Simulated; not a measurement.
# V2Ca4Cl2O6, r2SCAN: a self-consistent calculation at fixed positions

Program: an electronic-structure code (development build), plane waves with its own PAW datasets. The cell is a known structure type with other elements put in, at an estimated volume. It was generated, and needn't be a real material.

## Input

Lengths are in Å, energies in eV and positions fractional. Keys for the starting density, mixing and convergence are left out.

```yaml
crystal:
  lattice:
    - [3.75766964, 0.0, 0.0]
    - [-1.87883482, 3.2542387, 0.0]
    - [0.0, 0.0, 18.02705147]
  atoms:
    - { symbol: V, position: [0.66667, 0.33333, 0.75] }
    - { symbol: V, position: [0.33333, 0.66667, 0.25] }
    - { symbol: Ca, position: [0.33333, 0.66667, 0.60842] }
    - { symbol: Ca, position: [0.66667, 0.33333, 0.10842] }
    - { symbol: Ca, position: [0.33333, 0.66667, 0.89158] }
    - { symbol: Ca, position: [0.66667, 0.33333, 0.39158] }
    - { symbol: Cl, position: [0.0, 0.0, 0.5] }
    - { symbol: Cl, position: [0.0, 0.0, 0.0] }
    - { symbol: O, position: [0.66667, 0.33333, 0.6353] }
    - { symbol: O, position: [0.33333, 0.66667, 0.1353] }
    - { symbol: O, position: [0.66667, 0.33333, 0.8647] }
    - { symbol: O, position: [0.33333, 0.66667, 0.3647] }
    - { symbol: O, position: [0.33333, 0.66667, 0.75] }
    - { symbol: O, position: [0.66667, 0.33333, 0.25] }
kpoints:
  mp_grid: { grid: [6, 6, 1], shift: [0.0, 0.0, 0.5] }
magnetization:
  spin_polarized: false
scf:
  occupations: { method: gaussian, width: 0.0149 }
  lower_state_search: "off"
hamiltonian:
  pseudopotentials: { kind: paw }
  xc: r2scan
basis:
  ecutwfc: 500
```

## Result

- Free energy: -18720.5383 eV per cell, -1337.1813 eV per atom (its zero depends on the PAW datasets)
- Energy extrapolated to zero smearing: -18720.5325 eV per cell
- Valence electrons: 116
- k-points at the start of the run: 7
- Spin: not polarised

Electrons near each atom are the smooth valence density's integral over a sphere (radii in Å: V 1.40, Ca 1.40, Cl 1.28, O 0.95). The spheres may overlap, only waves up to 11 Å⁻¹ are summed, and the values aren't ionic charges.

| Atom | Electrons |
|---|---|
| V 1 | 12.02 |
| V 2 | 12.02 |
| Ca 3 | 8.66 |
| Ca 4 | 8.66 |
| Ca 5 | 8.66 |
| Ca 6 | 8.66 |
| Cl 7 | 6.30 |
| Cl 8 | 6.30 |
| O 9 | 5.72 |
| O 10 | 5.72 |
| O 11 | 5.72 |
| O 12 | 5.72 |
| O 13 | 5.62 |
| O 14 | 5.62 |

Long-wave Fourier components of the smooth valence density, as its integral over the cell times exp(-iG·r), in electrons:

| h k l | d, Å | Re | Im |
|---|---|---|---|
| 0 0 2 | 9.014 | -18.4 | 0.00 |
| 0 0 4 | 4.507 | -6.54 | 0.00 |
| 0 1 0 | 3.254 | -27.3 | 0.00 |
| 1 0 0 | 3.254 | -27.3 | 0.00 |
| 1 -1 0 | 3.254 | -27.3 | 0.00 |
| 0 1 1 | 3.203 | 6.19 | 0.00 |
| 0 1 -1 | 3.203 | -6.19 | 0.00 |
| 1 0 1 | 3.203 | -6.19 | 0.00 |
| 1 0 -1 | 3.203 | 6.19 | 0.00 |
| 1 -1 1 | 3.203 | 6.19 | 0.00 |
| 1 -1 -1 | 3.203 | -6.19 | 0.00 |
| 0 1 2 | 3.061 | 19.1 | 0.00 |
| 0 1 -2 | 3.061 | 19.1 | 0.00 |
| 1 0 2 | 3.061 | 19.1 | 0.00 |

This state isn't known to be the ground state.
